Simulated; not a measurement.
# Ba3Cd2As4, PBE: a self-consistent calculation at fixed positions

Program: an electronic-structure code (development build), plane waves with its own PAW datasets. The cell matches entry 1562726 of the Crystallography Open Database, at 1.002 times its volume per atom.

## Input

Lengths are in Å, energies in eV and positions fractional. Keys for the starting density, mixing and convergence are left out.

```yaml
crystal:
  lattice:
    - [0.0, 4.610256, 0.0]
    - [8.549426, -2.305128, 0.0]
    - [2.774529, 0.0, -6.760955]
  atoms:
    - { symbol: Ba, position: [0.14204, 0.28408, 0.42266] }
    - { symbol: Ba, position: [0.85796, 0.71592, 0.57734] }
    - { symbol: Ba, position: [0.0, 0.0, 0.0] }
    - { symbol: Cd, position: [0.33048, 0.66096, 0.97133] }
    - { symbol: Cd, position: [0.66952, 0.33904, 0.02867] }
    - { symbol: As, position: [0.20742, 0.41484, 0.80824] }
    - { symbol: As, position: [0.79258, 0.58516, 0.19176] }
    - { symbol: As, position: [0.49436, 0.98872, 0.67463] }
    - { symbol: As, position: [0.50564, 0.01128, 0.32537] }
kpoints:
  mp_grid: { grid: [4, 3, 3], shift: [0.5, 0.0, 0.0] }
magnetization:
  spin_polarized: false
scf:
  occupations: { method: fermi_dirac }
  lower_state_search: "off"
hamiltonian:
  pseudopotentials: { kind: paw }
  xc: pbe
basis:
  ecutwfc: 420
```

## Result

- Free energy: -53789.9005 eV per cell, -5976.6556 eV per atom (its zero depends on the PAW datasets)
- Energy extrapolated to zero smearing: -53789.8857 eV per cell
- Valence electrons: 130
- k-points at the start of the run: 18
- Spin: not polarised

Electrons near each atom are the smooth valence density's integral over a sphere (radii in Å: Ba 1.40, Cd 1.40, As 1.40). The spheres may overlap, only waves up to 11 Å⁻¹ are summed, and the values aren't ionic charges.

| Atom | Electrons |
|---|---|
| Ba 1 | 7.36 |
| Ba 2 | 7.36 |
| Ba 3 | 7.40 |
| Cd 4 | 18.76 |
| Cd 5 | 18.76 |
| As 6 | 14.06 |
| As 7 | 14.06 |
| As 8 | 14.06 |
| As 9 | 14.06 |

Long-wave Fourier components of the smooth valence density, as its integral over the cell times exp(-iG·r), in electrons:

| h k l | d, Å | Re | Im |
|---|---|---|---|
| 0 1 0 | 7.909 | -11.3 | 0.00 |
| 0 0 1 | 6.761 | 27.3 | 0.00 |
| 0 1 1 | 6.501 | -30.5 | 0.00 |
| 1 0 0 | 4.426 | -20.8 | 0.00 |
| 1 -1 0 | 4.426 | -20.8 | 0.00 |
| 0 1 -1 | 4.383 | -28.0 | 0.00 |
| 0 2 1 | 4.173 | -21.9 | 0.00 |
| 0 2 0 | 3.955 | 16.7 | 0.00 |
| 1 0 1 | 3.898 | 20.6 | 0.00 |
| 1 -1 -1 | 3.898 | 20.6 | 0.00 |
| 0 1 2 | 3.649 | -2.83 | 0.00 |
| 1 0 -1 | 3.535 | -24.6 | 0.00 |
| 1 -1 1 | 3.535 | -24.6 | 0.00 |
| 1 1 0 | 3.471 | -11.7 | 0.00 |

This state isn't known to be the ground state.
